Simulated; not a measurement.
# Sn2Cd2Se8Li4, a composed functional: a self-consistent calculation at fixed positions

Program: an electronic-structure code (development build), plane waves with its own PAW datasets. The cell is a known structure type with other elements put in, at an estimated volume, with no exact symmetry. It was generated, and needn't be a real material.

## Input

Lengths are in Å, energies in eV and positions fractional. Keys for the starting density, mixing and convergence are left out.

```yaml
crystal:
  lattice:
    - [8.09215186, -0.27268038, -0.03746406]
    - [-0.23884735, 7.41084117, 0.02568767]
    - [-0.03055533, 0.02391907, 6.82991071]
  atoms:
    - { symbol: Sn, position: [0.47885, 0.169815, 0.818573] }
    - { symbol: Sn, position: [0.022686, 0.825461, 0.328501] }
    - { symbol: Cd, position: [0.489931, 0.838696, 0.299958] }
    - { symbol: Cd, position: [0.015464, 0.176194, 0.801949] }
    - { symbol: Se, position: [0.485622, 0.1902, 0.172647] }
    - { symbol: Se, position: [0.012585, 0.836756, 0.661806] }
    - { symbol: Se, position: [0.519821, 0.853371, 0.699865] }
    - { symbol: Se, position: [0.043888, 0.184084, 0.234069] }
    - { symbol: Se, position: [0.240332, 0.326191, 0.677936] }
    - { symbol: Se, position: [0.221512, 0.655917, 0.163295] }
    - { symbol: Se, position: [0.723047, 0.363438, 0.700402] }
    - { symbol: Se, position: [0.763822, 0.691597, 0.182878] }
    - { symbol: Li, position: [0.297149, 0.360159, 0.32867] }
    - { symbol: Li, position: [0.259821, 0.694663, 0.797984] }
    - { symbol: Li, position: [0.736665, 0.357692, 0.298559] }
    - { symbol: Li, position: [0.767622, 0.678845, 0.811749] }
kpoints:
  mp_grid: { grid: [3, 3, 3], shift: [0.0, 0.5, 0.0] }
magnetization:
  spin_polarized: false
scf:
  occupations: { method: fermi_dirac, width: 0.0285 }
  lower_state_search: "off"
hamiltonian:
  pseudopotentials: { kind: paw }
  xc: { exchange: r2scan, correlation: pbe }
basis:
  ecutwfc: 500
```

## Result

- Free energy: -73267.1443 eV per cell, -4579.1965 eV per atom (its zero depends on the PAW datasets)
- Energy extrapolated to zero smearing: -73267.1443 eV per cell
- Valence electrons: 208
- k-points at the start of the run: 14
- Spin: not polarised

Electrons near each atom are the smooth valence density's integral over a sphere (radii in Å: Sn 1.40, Cd 1.40, Se 1.40, Li 1.40). The spheres may overlap, only waves up to 11 Å⁻¹ are summed, and the values aren't ionic charges.

| Atom | Electrons |
|---|---|
| Sn 1 | 12.33 |
| Sn 2 | 12.44 |
| Cd 3 | 18.63 |
| Cd 4 | 18.78 |
| Se 5 | 15.22 |
| Se 6 | 15.32 |
| Se 7 | 15.12 |
| Se 8 | 15.00 |
| Se 9 | 15.37 |
| Se 10 | 15.20 |
| Se 11 | 15.10 |
| Se 12 | 15.19 |
| Li 13 | 3.02 |
| Li 14 | 2.77 |
| Li 15 | 2.60 |
| Li 16 | 2.84 |

Long-wave Fourier components of the smooth valence density, as its integral over the cell times exp(-iG·r), in electrons:

| h k l | d, Å | Re | Im |
|---|---|---|---|
| 1 0 0 | 8.079 | 1.05 | -11.1 |
| 0 1 0 | 7.399 | 22.3 | -1.14 |
| 0 0 1 | 6.830 | -1.96 | 0.39 |
| 1 -1 0 | 5.644 | 6.32 | -0.87 |
| 1 1 0 | 5.286 | -11.7 | -8.26 |
| 1 0 -1 | 5.238 | -0.28 | -6.31 |
| 1 0 1 | 5.193 | -9.13 | 6.35 |
| 0 1 1 | 5.035 | 32.1 | -11.5 |
| 0 1 -1 | 5.002 | -39.9 | -13.0 |
| 1 -1 -1 | 4.375 | -3.89 | -6.52 |
| 1 -1 1 | 4.327 | -3.40 | 4.69 |
| 1 1 -1 | 4.182 | -8.06 | -3.13 |
| 1 1 1 | 4.178 | 1.05 | 8.92 |
| 2 0 0 | 4.040 | 40.8 | -17.4 |

This state isn't known to be the ground state.
